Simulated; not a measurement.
# Au6Ge2Sr2, r2SCAN: a self-consistent calculation at fixed positions

Program: an electronic-structure code (development build), plane waves with its own PAW datasets. The cell is strained, with displaced atoms. It was generated, and needn't be a real material.

## Input

Lengths are in Å, energies in eV and positions fractional. Keys for the starting density, mixing and convergence are left out.

```yaml
crystal:
  lattice:
    - [6.151192, 0.001491, 0.002375]
    - [0.001491, 6.146343, 0.001529]
    - [0.002089, 0.001345, 5.404248]
  atoms:
    - { symbol: Au, position: [0.968782, 0.487722, 0.442248] }
    - { symbol: Au, position: [0.942219, 0.993411, 0.514163] }
    - { symbol: Au, position: [0.48303, 0.999934, 0.502701] }
    - { symbol: Au, position: [0.488039, 0.507369, 0.523566] }
    - { symbol: Au, position: [0.205846, 0.246087, 0.833815] }
    - { symbol: Au, position: [0.78025, 0.737463, 0.176737] }
    - { symbol: Ge, position: [0.244722, 0.254827, 0.279668] }
    - { symbol: Ge, position: [0.735812, 0.777076, 0.73694] }
    - { symbol: Sr, position: [0.279039, 0.725859, 0.01233] }
    - { symbol: Sr, position: [0.713898, 0.265442, 0.021883] }
kpoints:
  mp_grid: { grid: [3, 3, 4], shift: [0.0, 0.5, 0.5] }
magnetization:
  spin_polarized: false
scf:
  occupations: { method: gaussian, width: 0.0122 }
  lower_state_search: "off"
hamiltonian:
  pseudopotentials: { kind: paw }
  xc: r2scan
basis:
  ecutwfc: 500
```

## Result

- Free energy: -94700.3647 eV per cell, -9470.0365 eV per atom (its zero depends on the PAW datasets)
- Energy extrapolated to zero smearing: -94700.3643 eV per cell
- Valence electrons: 162
- k-points at the start of the run: 18
- Spin: not polarised

Electrons near each atom are the smooth valence density's integral over a sphere (radii in Å: Au 1.40, Ge 1.40, Sr 1.40). The spheres may overlap, only waves up to 11 Å⁻¹ are summed, and the values aren't ionic charges.

| Atom | Electrons |
|---|---|
| Au 1 | 18.13 |
| Au 2 | 18.15 |
| Au 3 | 18.05 |
| Au 4 | 18.02 |
| Au 5 | 18.01 |
| Au 6 | 18.25 |
| Ge 7 | 13.44 |
| Ge 8 | 13.69 |
| Sr 9 | 8.07 |
| Sr 10 | 8.07 |

Long-wave Fourier components of the smooth valence density, as the integral over the cell of the density times exp(-iG·r), in electrons:

| h k l | d, Å | Re | Im |
|---|---|---|---|
| 1 0 0 | 6.151 | 2.57 | 6.40 |
| 0 1 0 | 6.146 | -1.08 | -0.12 |
| 0 0 1 | 5.404 | -36.6 | -3.59 |
| 1 1 0 | 4.349 | -39.6 | -0.57 |
| 1 -1 0 | 4.347 | 38.3 | 6.70 |
| 1 0 1 | 4.061 | 6.38 | -11.1 |
| 0 1 1 | 4.059 | -0.59 | 8.31 |
| 1 0 -1 | 4.058 | -0.98 | 1.61 |
| 0 1 -1 | 4.058 | -5.50 | -8.17 |
| 1 1 1 | 3.390 | 3.02 | 5.15 |
| 1 -1 1 | 3.387 | -9.79 | 4.99 |
| 1 -1 -1 | 3.387 | 8.48 | -10.9 |
| 1 1 -1 | 3.387 | -1.20 | -8.50 |
| 2 0 0 | 3.076 | -5.81 | 12.3 |

This state isn't known to be the ground state.
